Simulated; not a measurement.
# Hg2As4O12, PBE: a self-consistent calculation at fixed positions

Program: an electronic-structure code (development build), plane waves with its own PAW datasets. The cell is a slab in vacuum. It was generated, and needn't be a real material.

## Input

Lengths are in Å, energies in eV and positions fractional. Keys for the starting density, mixing and convergence are left out.

```yaml
crystal:
  lattice:
    - [5.142002, 0.0, 0.0]
    - [-0.007614, 5.143143, 0.0]
    - [0.0, 0.0, 23.20301404]
  atoms:
    - { symbol: Hg, position: [0.99172, 0.910799, 0.35021874] }
    - { symbol: Hg, position: [0.929504, 0.490648, 0.52975632] }
    - { symbol: As, position: [0.440491, 0.976932, 0.46862867] }
    - { symbol: As, position: [0.389986, 0.538748, 0.65433612] }
    - { symbol: As, position: [0.490083, 0.421467, 0.41121803] }
    - { symbol: As, position: [0.425484, 0.999189, 0.58475378] }
    - { symbol: O, position: [0.295083, 0.313052, 0.34566388] }
    - { symbol: O, position: [0.224843, 0.875384, 0.52615911] }
    - { symbol: O, position: [0.249272, 0.766198, 0.4120092] }
    - { symbol: O, position: [0.146722, 0.30246, 0.59207578] }
    - { symbol: O, position: [0.196332, 0.267586, 0.46074811] }
    - { symbol: O, position: [0.181111, 0.830586, 0.63798609] }
    - { symbol: O, position: [0.643874, 0.640503, 0.46054895] }
    - { symbol: O, position: [0.567385, 0.222179, 0.64344336] }
    - { symbol: O, position: [0.702154, 0.540686, 0.34763597] }
    - { symbol: O, position: [0.65057, 0.110004, 0.53482618] }
    - { symbol: O, position: [0.658262, 0.123825, 0.41333481] }
    - { symbol: O, position: [0.615812, 0.660035, 0.5953906] }
kpoints:
  mp_grid: { grid: [4, 4, 1], shift: [0.5, 0.5, 0.0] }
magnetization:
  spin_polarized: false
scf:
  occupations: { method: fermi_dirac }
hamiltonian:
  pseudopotentials: { kind: paw }
  xc: pbe
basis:
  ecutwfc: 420
```

## Result

- Free energy: -53840.1339 eV per cell, -2991.1186 eV per atom (its zero depends on the PAW datasets)
- Energy extrapolated to zero smearing: -53839.9762 eV per cell
- Valence electrons: 172
- k-points at the start of the run: 8
- Spin: not polarised

Electrons near each atom are the smooth valence density's integral over a sphere (radii in Å: Hg 1.40, As 1.40, O 0.95). The spheres may overlap, only waves up to 11 Å⁻¹ are summed, and the values aren't ionic charges.

| Atom | Electrons |
|---|---|
| Hg 1 | 18.34 |
| Hg 2 | 18.47 |
| As 3 | 15.25 |
| As 4 | 14.47 |
| As 5 | 15.47 |
| As 6 | 15.47 |
| O 7 | 5.42 |
| O 8 | 5.76 |
| O 9 | 5.62 |
| O 10 | 5.53 |
| O 11 | 5.57 |
| O 12 | 5.59 |
| O 13 | 5.70 |
| O 14 | 5.62 |
| O 15 | 5.43 |
| O 16 | 5.74 |
| O 17 | 5.76 |
| O 18 | 5.62 |

Long-wave Fourier components of the smooth valence density, as its integral over the cell times exp(-iG·r), in electrons:

| h k l | d, Å | Re | Im |
|---|---|---|---|
| 0 0 1 | 23.203 | -137 | -4.12 |
| 0 0 2 | 11.601 | 58.2 | 3.95 |
| 0 0 3 | 7.734 | 12.1 | 0.48 |
| 0 0 4 | 5.801 | -35.8 | -4.88 |
| 0 1 0 | 5.143 | -0.94 | 2.67 |
| 1 0 0 | 5.142 | -26.7 | -17.2 |
| 0 1 1 | 5.021 | -0.09 | -8.44 |
| 0 1 -1 | 5.021 | -1.05 | 7.51 |
| 1 0 1 | 5.020 | 31.5 | -1.85 |
| 1 0 -1 | 5.020 | 13.7 | 25.8 |
| 0 1 2 | 4.702 | 3.36 | 3.24 |
| 0 1 -2 | 4.702 | 3.27 | -11.0 |
| 1 0 2 | 4.701 | -21.7 | 10.8 |
| 1 0 -2 | 4.701 | -2.13 | -11.4 |

This state isn't known to be the ground state.
